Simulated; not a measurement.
# BaHBGa, r2SCAN: a self-consistent calculation at fixed positions

Program: an electronic-structure code (development build), plane waves with its own PAW datasets. The cell is a known structure type with other elements put in, at an estimated volume. It was generated, and needn't be a real material.

## Input

Lengths are in Å, energies in eV and positions fractional. Keys for the starting density, mixing and convergence are left out.

```yaml
crystal:
  lattice:
    - [4.160388, 0.0, 0.0]
    - [-2.080194, 3.603004, 0.0]
    - [0.0, 0.0, 5.097407]
  atoms:
    - { symbol: Ba, position: [0.0, 0.0, 0.0] }
    - { symbol: H, position: [0.6667, 0.3333, 0.8759] }
    - { symbol: B, position: [0.3333, 0.6667, 0.4555] }
    - { symbol: Ga, position: [0.6667, 0.3333, 0.5423] }
kpoints:
  mp_grid: { grid: [5, 5, 4], shift: [0.0, 0.0, 0.5] }
magnetization:
  spin_polarized: false
scf:
  occupations: { method: fermi_dirac, width: 0.1457 }
  lower_state_search: "off"
hamiltonian:
  pseudopotentials: { kind: paw }
  xc: r2scan
basis:
  ecutwfc: 500
```

## Result

- Free energy: -9926.9298 eV per cell, -2481.7324 eV per atom (its zero depends on the PAW datasets)
- Energy extrapolated to zero smearing: -9926.8205 eV per cell
- Valence electrons: 27
- k-points at the start of the run: 30
- Spin: not polarised

Electrons near each atom are the smooth valence density's integral over a sphere (radii in Å: Ba 1.40, H 0.66, B 1.15, Ga 1.40). The spheres may overlap, only waves up to 11 Å⁻¹ are summed, and the values aren't ionic charges.

| Atom | Electrons |
|---|---|
| Ba 1 | 7.39 |
| H 2 | 0.72 |
| B 3 | 2.31 |
| Ga 4 | 12.10 |

Long-wave Fourier components of the smooth valence density, as its integral over the cell times exp(-iG·r), in electrons:

| h k l | d, Å | Re | Im |
|---|---|---|---|
| 0 0 1 | 5.097 | -5.95 | 2.90 |
| 0 1 0 | 3.603 | -1.69 | -7.79 |
| 1 0 0 | 3.603 | -1.69 | 7.79 |
| 1 -1 0 | 3.603 | -1.70 | -7.79 |
| 0 1 1 | 2.942 | 10.8 | 4.72 |
| 0 1 -1 | 2.942 | 5.15 | 7.22 |
| 1 0 1 | 2.942 | 5.15 | -7.22 |
| 1 0 -1 | 2.942 | 10.8 | -4.72 |
| 1 -1 1 | 2.942 | 10.8 | 4.72 |
| 1 -1 -1 | 2.942 | 5.15 | 7.22 |
| 0 0 2 | 2.549 | 10.2 | -2.97 |
| 0 1 2 | 2.081 | -4.92 | -3.62 |
| 0 1 -2 | 2.081 | 0.82 | -6.48 |
| 1 0 2 | 2.081 | 0.82 | 6.48 |

This state isn't known to be the ground state.
